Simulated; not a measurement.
# Tl6Pt6, PBEsol: a self-consistent calculation at fixed positions

Program: an electronic-structure code (development build), plane waves with its own PAW datasets. The cell is strained, with displaced atoms. It was generated, and needn't be a real material.

## Input

Lengths are in Å, energies in eV and positions fractional. Keys for the starting density, mixing and convergence are left out.

```yaml
crystal:
  lattice:
    - [2.873521, 4.892976, 0.069645]
    - [-2.775731, 4.903076, 4.664579]
    - [2.770322, -4.766835, 4.518755]
  atoms:
    - { symbol: Tl, position: [0.457997, 0.759333, 0.23482] }
    - { symbol: Tl, position: [0.526917, 0.242526, 0.7497] }
    - { symbol: Tl, position: [0.482252, 0.016667, 0.000967] }
    - { symbol: Tl, position: [0.518283, 0.48766, 0.494935] }
    - { symbol: Tl, position: [0.983896, 0.717656, 0.261133] }
    - { symbol: Tl, position: [0.014517, 0.215163, 0.746447] }
    - { symbol: Pt, position: [0.962886, 0.014999, 0.980274] }
    - { symbol: Pt, position: [0.017589, 0.495332, 0.496563] }
    - { symbol: Pt, position: [0.319775, 0.422139, 0.077007] }
    - { symbol: Pt, position: [0.35885, 0.895502, 0.589033] }
    - { symbol: Pt, position: [0.67068, 0.096038, 0.417583] }
    - { symbol: Pt, position: [0.614839, 0.619915, 0.908751] }
kpoints:
  mp_grid: { grid: [4, 3, 3], shift: [0.0, 0.0, 0.0] }
magnetization:
  spin_polarized: false
scf:
  occupations: { method: fermi_dirac }
  lower_state_search: "off"
hamiltonian:
  pseudopotentials: { kind: paw }
  xc: pbesol
basis:
  ecutwfc: 420
```

## Result

- Free energy: -142067.4027 eV per cell, -11838.9502 eV per atom (its zero depends on the PAW datasets)
- Energy extrapolated to zero smearing: -142067.3023 eV per cell
- Valence electrons: 186
- k-points at the start of the run: 19
- Spin: not polarised

Electrons near each atom are the smooth valence density's integral over a sphere (radii in Å: Tl 1.40, Pt 1.40). The spheres may overlap, only waves up to 11 Å⁻¹ are summed, and the values aren't ionic charges.

| Atom | Electrons |
|---|---|
| Tl 1 | 11.58 |
| Tl 2 | 11.67 |
| Tl 3 | 11.66 |
| Tl 4 | 11.63 |
| Tl 5 | 11.62 |
| Tl 6 | 11.67 |
| Pt 7 | 17.02 |
| Pt 8 | 16.95 |
| Pt 9 | 16.90 |
| Pt 10 | 16.92 |
| Pt 11 | 16.95 |
| Pt 12 | 16.91 |

Long-wave Fourier components of the smooth valence density, as its integral over the cell times exp(-iG·r), in electrons:

| h k l | d, Å | Re | Im |
|---|---|---|---|
| 0 1 0 | 6.715 | 1.31 | 0.16 |
| 0 0 1 | 6.608 | 0.03 | 3.11 |
| 1 0 0 | 4.927 | -23.9 | -1.08 |
| 1 1 0 | 4.880 | 3.22 | 2.55 |
| 1 1 -1 | 4.862 | -20.0 | -5.24 |
| 0 1 -1 | 4.839 | -13.2 | -5.60 |
| 1 0 -1 | 4.772 | -1.25 | 0.21 |
| 0 1 1 | 4.590 | 28.4 | 7.89 |
| 1 0 1 | 3.444 | -3.87 | -4.53 |
| 1 -1 0 | 3.434 | -3.88 | 12.3 |
| 1 2 -1 | 3.429 | -0.07 | -0.27 |
| 1 2 0 | 3.388 | 38.4 | -6.96 |
| 1 1 1 | 3.381 | 32.1 | 4.48 |
| 1 1 -2 | 3.363 | 2.49 | -0.16 |

This state isn't known to be the ground state.
